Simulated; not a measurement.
# Sb8Pd8Au, r2SCAN: a self-consistent calculation at fixed positions

Program: an electronic-structure code (development build), plane waves with its own PAW datasets. The cell is a crystal's, with a point defect. It was generated, and needn't be a real material.

## Input

Lengths are in Å, energies in eV and positions fractional. Keys for the starting density, mixing and convergence are left out.

```yaml
crystal:
  lattice:
    - [4.103443, 7.10933, -0.003721]
    - [-4.210963, 7.171407, 0.032734]
    - [-0.025007, 0.01149, 5.651017]
  atoms:
    - { symbol: Sb, position: [0.16305, 0.145422, 0.27333] }
    - { symbol: Sb, position: [0.16584, 0.634896, 0.207196] }
    - { symbol: Sb, position: [0.685296, 0.118521, 0.246008] }
    - { symbol: Sb, position: [0.6649, 0.662619, 0.22388] }
    - { symbol: Sb, position: [0.332472, 0.344747, 0.732571] }
    - { symbol: Sb, position: [0.304492, 0.820952, 0.760194] }
    - { symbol: Sb, position: [0.848734, 0.300898, 0.724816] }
    - { symbol: Sb, position: [0.786253, 0.850982, 0.687308] }
    - { symbol: Pd, position: [0.026316, 0.992268, 0.014751] }
    - { symbol: Pd, position: [0.018924, 0.513172, 0.025605] }
    - { symbol: Pd, position: [0.516847, 0.00829, 0.061871] }
    - { symbol: Pd, position: [0.484944, 0.519911, 0.982634] }
    - { symbol: Pd, position: [0.00327, 0.009951, 0.536245] }
    - { symbol: Pd, position: [0.043077, 0.485114, 0.527114] }
    - { symbol: Pd, position: [0.484851, 0.991673, 0.54328] }
    - { symbol: Pd, position: [0.488036, 0.509984, 0.503294] }
    - { symbol: Au, position: [0.179751, 0.187351, 0.679094] }
kpoints:
  mp_grid: { grid: [3, 3, 3], shift: [0.0, 0.0, 0.0] }
magnetization:
  spin_polarized: false
scf:
  occupations: { method: fermi_dirac, width: 0.0126 }
  lower_state_search: "off"
hamiltonian:
  pseudopotentials: { kind: paw }
  xc: r2scan
basis:
  ecutwfc: 500
```

## Result

- Free energy: -121037.0378 eV per cell, -7119.8258 eV per atom (its zero depends on the PAW datasets)
- Energy extrapolated to zero smearing: -121037.0343 eV per cell
- Valence electrons: 283
- k-points at the start of the run: 14
- Spin: not polarised

Electrons near each atom are the smooth valence density's integral over a sphere (radii in Å: Sb 1.40, Pd 1.40, Au 1.40). The spheres may overlap, only waves up to 11 Å⁻¹ are summed, and the values aren't ionic charges.

| Atom | Electrons |
|---|---|
| Sb 1 | 13.47 |
| Sb 2 | 13.46 |
| Sb 3 | 13.28 |
| Sb 4 | 13.07 |
| Sb 5 | 13.68 |
| Sb 6 | 13.38 |
| Sb 7 | 13.40 |
| Sb 8 | 13.24 |
| Pd 9 | 17.58 |
| Pd 10 | 17.67 |
| Pd 11 | 17.63 |
| Pd 12 | 17.50 |
| Pd 13 | 17.79 |
| Pd 14 | 17.83 |
| Pd 15 | 17.89 |
| Pd 16 | 17.37 |
| Au 17 | 19.06 |

Long-wave Fourier components of the smooth valence density, as its integral over the cell times exp(-iG·r), in electrons:

| h k l | d, Å | Re | Im |
|---|---|---|---|
| 0 1 0 | 7.232 | 10.9 | -12.4 |
| 1 1 0 | 7.140 | -10.5 | -7.07 |
| 1 0 0 | 7.138 | 7.95 | -27.2 |
| 0 0 1 | 5.651 | -10.9 | 16.8 |
| 0 1 1 | 4.474 | 7.64 | 17.1 |
| 1 0 -1 | 4.443 | -19.2 | -2.14 |
| 1 1 1 | 4.439 | 20.1 | 8.88 |
| 0 1 -1 | 4.432 | -22.2 | 11.8 |
| 1 1 -1 | 4.422 | -2.61 | 6.63 |
| 1 0 1 | 4.419 | 12.2 | 9.57 |
| 1 2 0 | 4.158 | -13.8 | -3.97 |
| 1 -1 0 | 4.157 | 15.3 | 21.7 |
| 2 1 0 | 4.104 | -10.9 | -3.22 |
| 0 2 0 | 3.616 | 66.2 | -20.5 |

This state isn't known to be the ground state.
